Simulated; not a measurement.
# TiF6I2, PBE: a self-consistent calculation at fixed positions

Program: an electronic-structure code (development build), plane waves with its own PAW datasets. The cell is a known structure type with other elements put in, then strained and with its atoms displaced. It was generated, and needn't be a real material.

## Input

Lengths are in Å, energies in eV and positions fractional. Keys for the starting density, mixing and convergence are left out.

```yaml
crystal:
  lattice:
    - [3.048624, 5.286532, -0.050044]
    - [-3.048691, 5.28657, 0.0342]
    - [-0.066617, -0.007234, 4.764487]
  atoms:
    - { symbol: Ti, position: [0.002067, 0.000652, 0.986143] }
    - { symbol: F, position: [0.180871, 0.68129, 0.184106] }
    - { symbol: F, position: [0.133003, 0.167965, 0.198413] }
    - { symbol: F, position: [0.685157, 0.16235, 0.194716] }
    - { symbol: F, position: [0.83528, 0.333027, 0.821961] }
    - { symbol: F, position: [0.294895, 0.861902, 0.797604] }
    - { symbol: F, position: [0.880299, 0.827431, 0.822764] }
    - { symbol: I, position: [0.357643, 0.32434, 0.640985] }
    - { symbol: I, position: [0.661422, 0.671665, 0.320249] }
kpoints:
  mp_grid: { grid: [4, 4, 4], shift: [0.0, 0.0, 0.0] }
magnetization:
  spin_polarized: false
scf:
  occupations: { method: tetrahedron }
  lower_state_search: "off"
hamiltonian:
  pseudopotentials: { kind: paw }
  xc: pbe
basis:
  ecutwfc: 420
```

## Result

- Free energy: -22374.7891 eV per cell, -2486.0877 eV per atom (its zero depends on the PAW datasets)
- Valence electrons: 88
- k-points at the start of the run: 36
- Spin: not polarised

Electrons near each atom are the smooth valence density's integral over a sphere (radii in Å: Ti 1.40, F 0.96, I 1.40). The spheres may overlap, only waves up to 11 Å⁻¹ are summed, and the values aren't ionic charges.

| Atom | Electrons |
|---|---|
| Ti 1 | 12.62 |
| F 2 | 6.67 |
| F 3 | 6.69 |
| F 4 | 6.66 |
| F 5 | 6.67 |
| F 6 | 6.71 |
| F 7 | 6.74 |
| I 8 | 14.65 |
| I 9 | 14.65 |

Long-wave Fourier components of the smooth valence density, as its integral over the cell times exp(-iG·r), in electrons:

| h k l | d, Å | Re | Im |
|---|---|---|---|
| 1 1 0 | 5.287 | 8.00 | -0.31 |
| 0 1 0 | 5.281 | 4.75 | -0.43 |
| 1 0 0 | 5.281 | 4.46 | -0.14 |
| 0 0 1 | 4.763 | 9.44 | -1.27 |
| 1 0 -1 | 3.583 | 10.4 | 0.22 |
| 0 1 1 | 3.577 | 23.4 | 3.94 |
| 1 1 -1 | 3.544 | 26.2 | -3.52 |
| 1 1 1 | 3.533 | 7.70 | -0.41 |
| 0 1 -1 | 3.498 | 7.68 | 0.65 |
| 1 0 1 | 3.493 | 27.6 | 3.72 |
| 1 2 0 | 3.051 | 16.7 | -0.17 |
| 2 1 0 | 3.051 | 17.5 | -3.83 |
| 1 -1 0 | 3.048 | 16.2 | -3.52 |
| 2 2 0 | 2.643 | -19.5 | 2.00 |

This state isn't known to be the ground state.
